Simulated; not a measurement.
# Te2Na5SNi, a composed functional: a self-consistent calculation at fixed positions

Program: an electronic-structure code (development build), plane waves with its own PAW datasets. The cell is a known structure type with other elements put in, at an estimated volume. It was generated, and needn't be a real material.

## Input

Lengths are in Å, energies in eV and positions fractional. Keys for the starting density, mixing and convergence are left out.

```yaml
crystal:
  lattice:
    - [5.081335, 0.0, 0.0]
    - [0.0, 5.081335, 0.0]
    - [0.0, 0.0, 9.028839]
  atoms:
    - { symbol: Te, position: [0.0, 0.0, 0.2191] }
    - { symbol: Te, position: [0.0, 0.0, 0.7809] }
    - { symbol: Na, position: [0.0, 0.5, 0.2575] }
    - { symbol: Na, position: [0.5, 0.0, 0.2575] }
    - { symbol: Na, position: [0.0, 0.5, 0.7425] }
    - { symbol: Na, position: [0.5, 0.0, 0.7425] }
    - { symbol: S, position: [0.5, 0.5, 0.5] }
    - { symbol: Na, position: [0.0, 0.0, 0.5] }
    - { symbol: Ni, position: [0.0, 0.0, 0.0] }
kpoints:
  mp_grid: { grid: [4, 4, 2], shift: [0.5, 0.5, 0.5] }
magnetization:
  spin_polarized: false
scf:
  occupations: { method: cold, width: 0.0877 }
  lower_state_search: "off"
hamiltonian:
  pseudopotentials: { kind: paw }
  xc: { exchange: r2scan, correlation: pbe }
basis:
  ecutwfc: 500
```

## Result

- Free energy: -28181.2081 eV per cell, -3131.2453 eV per atom (its zero depends on the PAW datasets)
- Energy extrapolated to zero smearing: -28181.2103 eV per cell
- Valence electrons: 101
- k-points at the start of the run: 3
- Spin: not polarised

Electrons near each atom are the smooth valence density's integral over a sphere (radii in Å: Te 1.40, Na 1.40, S 1.32, Ni 1.38). The spheres may overlap, only waves up to 11 Å⁻¹ are summed, and the values aren't ionic charges.

| Atom | Electrons |
|---|---|
| Te 1 | 14.97 |
| Te 2 | 14.97 |
| Na 3 | 8.47 |
| Na 4 | 8.47 |
| Na 5 | 8.47 |
| Na 6 | 8.47 |
| S 7 | 5.15 |
| Na 8 | 8.53 |
| Ni 9 | 18.86 |

Long-wave Fourier components of the smooth valence density, as its integral over the cell times exp(-iG·r), in electrons:

| h k l | d, Å | Re | Im |
|---|---|---|---|
| 0 0 1 | 9.029 | 7.33 | 0.00 |
| 0 1 0 | 5.081 | 45.6 | 0.00 |
| 1 0 0 | 5.081 | 45.6 | 0.00 |
| 0 0 2 | 4.514 | -25.5 | 0.00 |
| 0 1 1 | 4.428 | 17.4 | 0.00 |
| 0 1 -1 | 4.428 | 17.4 | 0.00 |
| 1 0 1 | 4.428 | 17.4 | 0.00 |
| 1 0 -1 | 4.428 | 17.4 | 0.00 |
| 1 1 0 | 3.593 | 18.9 | 0.00 |
| 1 -1 0 | 3.593 | 18.9 | 0.00 |
| 0 1 2 | 3.375 | -1.29 | 0.00 |
| 0 1 -2 | 3.375 | -1.29 | 0.00 |
| 1 0 2 | 3.375 | -1.29 | 0.00 |
| 1 0 -2 | 3.375 | -1.29 | 0.00 |

This state isn't known to be the ground state.
